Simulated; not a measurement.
# ZnTl, a composed functional: a self-consistent calculation at fixed positions

Program: an electronic-structure code (development build), plane waves with its own PAW datasets. The cell is a known structure type with other elements put in, at an estimated volume. It was generated, and needn't be a real material.

## Input

Lengths are in Å, energies in eV and positions fractional. Keys for the starting density, mixing and convergence are left out.

```yaml
crystal:
  lattice:
    - [0.0, 2.750889, 2.750889]
    - [2.750889, 0.0, 2.750889]
    - [2.750889, 2.750889, 0.0]
  atoms:
    - { symbol: Zn, position: [0.0, 0.0, 0.0] }
    - { symbol: Tl, position: [0.5, 0.5, 0.5] }
kpoints:
  mp_grid: { grid: [6, 6, 6], shift: [0.0, 0.0, 0.0] }
magnetization:
  spin_polarized: false
scf:
  occupations: { method: fermi_dirac, width: 0.0393 }
  lower_state_search: "off"
hamiltonian:
  pseudopotentials: { kind: paw }
  xc:
    exchange: { pbe: { weight: 1.0, kappa: 0.982, mu: 0.1411 } }
    correlation: { pbe: { weight: 1.0, beta: 0.0748 } }
basis:
  ecutwfc: 420
```

## Result

- Free energy: -14589.8073 eV per cell, -7294.9037 eV per atom (its zero depends on the PAW datasets)
- Energy extrapolated to zero smearing: -14589.8042 eV per cell
- Valence electrons: 25
- k-points at the start of the run: 16
- Spin: not polarised

Electrons near each atom are the smooth valence density's integral over a sphere (radii in Å: Zn 1.40, Tl 1.40). The spheres may overlap, only waves up to 11 Å⁻¹ are summed, and the values aren't ionic charges.

| Atom | Electrons |
|---|---|
| Zn 1 | 11.27 |
| Tl 2 | 11.38 |

Long-wave Fourier components of the smooth valence density, as its integral over the cell times exp(-iG·r), in electrons:

| h k l | d, Å | Re | Im |
|---|---|---|---|
| 0 0 1 | 3.176 | 1.36 | 0.00 |
| 0 1 0 | 3.176 | 1.36 | 0.00 |
| 1 0 0 | 3.176 | 1.36 | 0.00 |
| 1 1 1 | 3.176 | 1.36 | 0.00 |
| 0 1 1 | 2.751 | 14.2 | 0.00 |
| 1 0 1 | 2.751 | 14.2 | 0.00 |
| 1 1 0 | 2.751 | 14.2 | 0.00 |
| 0 1 -1 | 1.945 | 9.80 | 0.00 |
| 1 0 -1 | 1.945 | 9.80 | 0.00 |
| 1 1 2 | 1.945 | 9.80 | 0.00 |
| 1 2 1 | 1.945 | 9.80 | 0.00 |
| 1 -1 0 | 1.945 | 9.80 | 0.00 |
| 2 1 1 | 1.945 | 9.80 | 0.00 |
| 0 1 2 | 1.659 | 2.88 | 0.00 |

This state isn't known to be the ground state.
